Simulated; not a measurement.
# Fe2F6, PBE0: a self-consistent calculation at fixed positions

Program: an electronic-structure code (development build), plane waves with its own PAW datasets. The cell matches entry 2100653 of the Crystallography Open Database, at 0.984 times its volume per atom.

## Input

Lengths are in Å, energies in eV and positions fractional. Keys for the starting density, mixing and convergence are left out.

```yaml
crystal:
  lattice:
    - [4.936212, 0.0, 0.0]
    - [-2.468106, 1.424964, 4.448319]
    - [2.468106, -4.274892, 0.0]
  atoms:
    - { symbol: Fe, position: [0.0, 0.0, 0.0] }
    - { symbol: Fe, position: [0.5, 0.5, 0.5] }
    - { symbol: F, position: [0.1244, 0.25, 0.75] }
    - { symbol: F, position: [0.75, 0.25, 0.3756] }
    - { symbol: F, position: [0.3756, 0.25, 0.1244] }
    - { symbol: F, position: [0.8756, 0.75, 0.25] }
    - { symbol: F, position: [0.25, 0.75, 0.6244] }
    - { symbol: F, position: [0.6244, 0.75, 0.8756] }
kpoints:
  mp_grid: { grid: [3, 2, 3], shift: [0, 0, 0] }
magnetization:
  spin_polarized: false
scf:
  occupations: { method: methfessel_paxton, width: 0.0843 }
hamiltonian:
  pseudopotentials: { kind: paw }
  xc: pbe0
basis:
  ecutwfc: 420
```

## Result

The hybrid ran on the mesh above. Its free energy and density were then corrected to a 5×4×5 mesh, by adding the change that a PBE run showed between the two meshes.

- Free energy: -13804.7352 eV per cell, -1725.5919 eV per atom (its zero depends on the PAW datasets)
- Valence electrons: 74
- k-points at the start of the run: 8
- Spin: not polarised

Electrons near each atom are the smooth valence density's integral over a sphere (radii in Å: Fe 1.40, F 0.96). The spheres may overlap, only waves up to 11 Å⁻¹ are summed, and the values aren't ionic charges.

| Atom | Electrons |
|---|---|
| Fe 1 | 16.33 |
| Fe 2 | 16.33 |
| F 3 | 6.75 |
| F 4 | 6.75 |
| F 5 | 6.74 |
| F 6 | 6.75 |
| F 7 | 6.75 |
| F 8 | 6.74 |

Long-wave Fourier components of the smooth valence density, as its integral over the cell times exp(-iG·r), in electrons:

| h k l | d, Å | Re | Im |
|---|---|---|---|
| 0 0 1 | 4.071 | -0.02 | 0.00 |
| 1 0 0 | 4.071 | 0.02 | 0.00 |
| 0 1 -1 | 3.599 | 29.0 | 0.00 |
| 1 0 1 | 3.599 | 29.1 | 0.00 |
| 1 -1 0 | 3.599 | 29.0 | 0.00 |
| 1 -2 1 | 2.630 | 16.5 | 0.00 |
| 0 1 1 | 2.630 | 16.5 | 0.00 |
| 1 1 0 | 2.630 | 16.5 | 0.00 |
| 1 0 -1 | 2.468 | 6.11 | 0.00 |
| 1 -1 2 | 2.468 | 6.13 | 0.00 |
| 2 -1 1 | 2.468 | 6.13 | 0.00 |
| 0 2 0 | 2.224 | -8.15 | 0.00 |
| 1 0 2 | 2.158 | -20.8 | 0.00 |
| 1 1 -1 | 2.158 | -20.8 | 0.00 |

This state isn't known to be the ground state.
